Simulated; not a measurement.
# C2Cl2O4Pb2, a composed functional: a self-consistent calculation at fixed positions

Program: an electronic-structure code (development build), plane waves with its own PAW datasets. The cell is a slab in vacuum. It was generated, and needn't be a real material.

## Input

Lengths are in Å, energies in eV and positions fractional. Keys for the starting density, mixing and convergence are left out.

```yaml
crystal:
  lattice:
    - [4.106768, 0.0, 0.0]
    - [0.349403, -10.021928, 0.0]
    - [0.0, 0.0, 19.88587855]
  atoms:
    - { symbol: C, position: [0.649308, 0.469573, 0.42867283] }
    - { symbol: C, position: [0.370706, 0.430751, 0.47944112] }
    - { symbol: Cl, position: [0.274191, 0.815837, 0.48024878] }
    - { symbol: Cl, position: [0.725297, 0.096493, 0.427439] }
    - { symbol: O, position: [0.795886, 0.577519, 0.44280685] }
    - { symbol: O, position: [0.684766, 0.2541, 0.572561] }
    - { symbol: O, position: [0.22437, 0.333851, 0.46761091] }
    - { symbol: O, position: [0.325431, 0.505325, 0.5304858] }
    - { symbol: Pb, position: [0.769497, 0.649068, 0.55484217] }
    - { symbol: Pb, position: [0.234592, 0.111604, 0.54013467] }
kpoints:
  mp_grid: { grid: [5, 2, 1], shift: [0.0, 0.5, 0.0] }
magnetization:
  spin_polarized: false
scf:
  occupations: { method: fermi_dirac }
  lower_state_search: "off"
hamiltonian:
  pseudopotentials: { kind: paw }
  xc: { exchange: { b88: 0.76, rpw86: 0.24 }, correlation: lda }
efield:
  axis: 3
  dipole_correction: true
  amplitude: -0.158
basis:
  ecutwfc: 420
```

## Result

- Free energy: -29142.8567 eV per cell, -2914.2857 eV per atom (its zero depends on the PAW datasets)
- Energy extrapolated to zero smearing: -29142.6914 eV per cell
- Valence electrons: 74
- k-points at the start of the run: 5
- Spin: not polarised

Electrons near each atom are the smooth valence density's integral over a sphere (radii in Å: C 1.06, Cl 1.28, O 0.95, Pb 1.40). The spheres may overlap, only waves up to 11 Å⁻¹ are summed, and the values aren't ionic charges.

| Atom | Electrons |
|---|---|
| C 1 | 4.30 |
| C 2 | 5.81 |
| Cl 3 | 6.14 |
| Cl 4 | 6.07 |
| O 5 | 5.82 |
| O 6 | 5.36 |
| O 7 | 6.04 |
| O 8 | 5.96 |
| Pb 9 | 11.79 |
| Pb 10 | 11.72 |

Long-wave Fourier components of the smooth valence density, as its integral over the cell times exp(-iG·r), in electrons:

| h k l | d, Å | Re | Im |
|---|---|---|---|
| 0 0 1 | 19.886 | -69.3 | 2.31 |
| 0 1 0 | 10.022 | -10.8 | -6.20 |
| 0 0 2 | 9.943 | 56.5 | -4.36 |
| 0 1 1 | 8.950 | 10.0 | 5.81 |
| 0 1 -1 | 8.950 | 10.4 | 5.19 |
| 0 1 2 | 7.059 | -8.53 | -4.43 |
| 0 1 -2 | 7.059 | -9.08 | -2.85 |
| 0 0 3 | 6.629 | -38.7 | 5.95 |
| 0 1 3 | 5.529 | 6.39 | 2.74 |
| 0 1 -3 | 5.529 | 6.83 | -0.24 |
| 0 2 0 | 5.011 | 1.67 | -17.9 |
| 0 0 4 | 4.971 | 19.9 | -6.88 |
| 0 2 1 | 4.859 | 2.67 | 11.9 |
| 0 2 -1 | 4.859 | -6.05 | 20.6 |

This state isn't known to be the ground state.
